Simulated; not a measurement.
# Sb4Co4S4, PBE: a self-consistent calculation at fixed positions

Program: an electronic-structure code (development build), plane waves with its own PAW datasets. The cell is a crystal's, with a point defect. It was generated, and needn't be a real material.

## Input

Lengths are in Å, energies in eV and positions fractional. Keys for the starting density, mixing and convergence are left out.

```yaml
crystal:
  lattice:
    - [6.04237, 0.086336, 0.051456]
    - [0.085046, 5.931192, 0.043922]
    - [2.323882, 0.073827, 5.660199]
  atoms:
    - { symbol: Sb, position: [0.687039, 0.024278, 0.330033] }
    - { symbol: Co, position: [0.309658, 0.486703, 0.20244] }
    - { symbol: Co, position: [0.27394, 0.016156, 0.703364] }
    - { symbol: Co, position: [0.721297, 0.523134, 0.840289] }
    - { symbol: Co, position: [0.128349, 0.157374, 0.141525] }
    - { symbol: Sb, position: [0.869304, 0.637733, 0.36042] }
    - { symbol: Sb, position: [0.85396, 0.868171, 0.85367] }
    - { symbol: Sb, position: [0.168362, 0.374728, 0.61323] }
    - { symbol: S, position: [0.666653, 0.152418, 0.648733] }
    - { symbol: S, position: [0.360565, 0.647149, 0.845886] }
    - { symbol: S, position: [0.353857, 0.824157, 0.379604] }
    - { symbol: S, position: [0.629135, 0.336529, 0.211795] }
kpoints:
  mp_grid: { grid: [3, 3, 3], shift: [0.0, 0.5, 0.5] }
magnetization:
  spin_polarized: false
scf:
  occupations: { method: fermi_dirac }
  lower_state_search: "off"
hamiltonian:
  pseudopotentials: { kind: paw }
  xc: pbe
basis:
  ecutwfc: 420
```

## Result

- Free energy: -50042.2645 eV per cell, -4170.1887 eV per atom (its zero depends on the PAW datasets)
- Energy extrapolated to zero smearing: -50042.0575 eV per cell
- Valence electrons: 152
- k-points at the start of the run: 14
- Spin: not polarised

Electrons near each atom are the smooth valence density's integral over a sphere (radii in Å: Sb 1.40, Co 1.39, S 1.32). The spheres may overlap, only waves up to 11 Å⁻¹ are summed, and the values aren't ionic charges.

| Atom | Electrons |
|---|---|
| Sb 1 | 14.29 |
| Co 2 | 17.30 |
| Co 3 | 17.21 |
| Co 4 | 17.07 |
| Co 5 | 16.29 |
| Sb 6 | 13.20 |
| Sb 7 | 13.33 |
| Sb 8 | 13.25 |
| S 9 | 5.74 |
| S 10 | 5.37 |
| S 11 | 5.59 |
| S 12 | 5.95 |

Long-wave Fourier components of the smooth valence density, as its integral over the cell times exp(-iG·r), in electrons:

| h k l | d, Å | Re | Im |
|---|---|---|---|
| 0 1 0 | 5.929 | -3.41 | -5.45 |
| 0 0 1 | 5.640 | -0.20 | -1.49 |
| 1 0 0 | 5.569 | 5.98 | -5.85 |
| 1 0 1 | 5.063 | -1.92 | 4.06 |
| 0 1 1 | 4.116 | -13.7 | 6.90 |
| 1 1 0 | 4.102 | -17.4 | -3.12 |
| 0 1 -1 | 4.057 | 2.40 | -6.43 |
| 1 -1 0 | 4.018 | 24.2 | -1.43 |
| 1 1 1 | 3.912 | 38.4 | -11.4 |
| 1 -1 1 | 3.791 | 48.1 | -1.58 |
| 1 0 -1 | 3.364 | 6.74 | 2.69 |
| 1 0 2 | 3.034 | -47.6 | 2.39 |
| 2 0 1 | 3.000 | -2.42 | -12.2 |
| 0 2 0 | 2.965 | 33.6 | -9.95 |

This state isn't known to be the ground state.
